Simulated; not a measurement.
# Mn6F18K6, r2SCAN: a self-consistent calculation at fixed positions

Program: an electronic-structure code (development build), plane waves with its own PAW datasets. The cell is a slab in vacuum. It was generated, and needn't be a real material.

## Input

Lengths are in Å, energies in eV and positions fractional. Keys for the starting density, mixing and convergence are left out.

```yaml
crystal:
  lattice:
    - [4.256545, 0.0, 0.0]
    - [0.006772, -4.225327, 0.0]
    - [0.0, 0.0, 36.845922]
  atoms:
    - { symbol: Mn, position: [0.472455, 0.506197, 0.036134] }
    - { symbol: Mn, position: [0.527093, 0.537218, 0.146726] }
    - { symbol: Mn, position: [0.498517, 0.45781, 0.256401] }
    - { symbol: Mn, position: [0.499714, 0.453096, 0.372671] }
    - { symbol: Mn, position: [0.473888, 0.478743, 0.488317] }
    - { symbol: Mn, position: [0.507218, 0.490208, 0.600473] }
    - { symbol: F, position: [0.451258, 0.440029, 0.088451] }
    - { symbol: F, position: [0.486988, 0.472777, 0.197831] }
    - { symbol: F, position: [0.502192, 0.440113, 0.314027] }
    - { symbol: F, position: [0.490989, 0.495447, 0.428986] }
    - { symbol: F, position: [0.482294, 0.460826, 0.547445] }
    - { symbol: F, position: [0.472646, 0.412525, 0.655477] }
    - { symbol: F, position: [0.455395, 0.017712, 0.026706] }
    - { symbol: F, position: [0.518511, 0.967338, 0.148267] }
    - { symbol: F, position: [0.484314, 0.959634, 0.261105] }
    - { symbol: F, position: [0.421263, 0.014859, 0.368166] }
    - { symbol: F, position: [0.463817, 0.014717, 0.484264] }
    - { symbol: F, position: [0.563907, 0.980724, 0.60913] }
    - { symbol: F, position: [0.996847, 0.541184, 0.032876] }
    - { symbol: F, position: [0.98786, 0.578024, 0.144057] }
    - { symbol: F, position: [0.095298, 0.529791, 0.261634] }
    - { symbol: F, position: [0.094981, 0.469774, 0.371074] }
    - { symbol: F, position: [0.946435, 0.424718, 0.489599] }
    - { symbol: F, position: [0.023424, 0.501964, 0.605008] }
    - { symbol: K, position: [0.000965, 0.897641, 0.091442] }
    - { symbol: K, position: [0.96029, 0.984493, 0.207104] }
    - { symbol: K, position: [0.053678, 0.962674, 0.314206] }
    - { symbol: K, position: [0.99534, 0.986247, 0.430273] }
    - { symbol: K, position: [0.973098, 0.977527, 0.544168] }
    - { symbol: K, position: [0.998214, 0.988667, 0.662893] }
kpoints:
  mp_grid: { grid: [4, 4, 1], shift: [0.0, 0.0, 0.0] }
magnetization:
  spin_polarized: false
scf:
  occupations: { method: fermi_dirac }
  lower_state_search: "off"
hamiltonian:
  pseudopotentials: { kind: paw }
  xc: r2scan
basis:
  ecutwfc: 500
```

## Result

- Free energy: -47264.0932 eV per cell, -1575.4698 eV per atom (its zero depends on the PAW datasets)
- Energy extrapolated to zero smearing: -47263.4568 eV per cell
- Valence electrons: 270
- k-points at the start of the run: 10
- Spin: not polarised

Electrons near each atom are the smooth valence density's integral over a sphere (radii in Å: Mn 1.40, F 0.96, K 1.40). The spheres may overlap, only waves up to 11 Å⁻¹ are summed, and the values aren't ionic charges.

| Atom | Electrons |
|---|---|
| Mn 1 | 14.18 |
| Mn 2 | 14.78 |
| Mn 3 | 14.73 |
| Mn 4 | 14.98 |
| Mn 5 | 14.24 |
| Mn 6 | 14.33 |
| F 7 | 6.73 |
| F 8 | 6.75 |
| F 9 | 6.71 |
| F 10 | 6.71 |
| F 11 | 6.73 |
| F 12 | 6.70 |
| F 13 | 6.68 |
| F 14 | 6.77 |
| F 15 | 6.72 |
| F 16 | 6.75 |
| F 17 | 6.73 |
| F 18 | 6.71 |
| F 19 | 6.70 |
| F 20 | 6.74 |
| F 21 | 6.79 |
| F 22 | 6.80 |
| F 23 | 6.72 |
| F 24 | 6.71 |
| K 25 | 7.86 |
| K 26 | 7.81 |
| K 27 | 7.84 |
| K 28 | 7.80 |
| K 29 | 7.80 |
| K 30 | 7.80 |

Long-wave Fourier components of the smooth valence density, as its integral over the cell times exp(-iG·r), in electrons:

| h k l | d, Å | Re | Im |
|---|---|---|---|
| 0 0 1 | 36.846 | -54.0 | -90.9 |
| 0 0 2 | 18.423 | 24.1 | -53.0 |
| 0 0 3 | 12.282 | 7.95 | 0.82 |
| 0 0 4 | 9.211 | -14.4 | -21.0 |
| 0 0 5 | 7.369 | 11.7 | -25.4 |
| 0 0 6 | 6.141 | 10.3 | 2.23 |
| 0 0 7 | 5.264 | -8.41 | -18.6 |
| 0 0 8 | 4.606 | 41.9 | -21.5 |
| 1 0 0 | 4.256 | -72.3 | -14.3 |
| 1 0 1 | 4.228 | 2.29 | 30.8 |
| 1 0 -1 | 4.228 | 22.0 | -25.5 |
| 0 1 0 | 4.225 | -68.2 | -5.08 |
| 0 1 1 | 4.198 | 13.4 | 43.1 |
| 0 1 -1 | 4.198 | 5.97 | -8.12 |

This state isn't known to be the ground state.
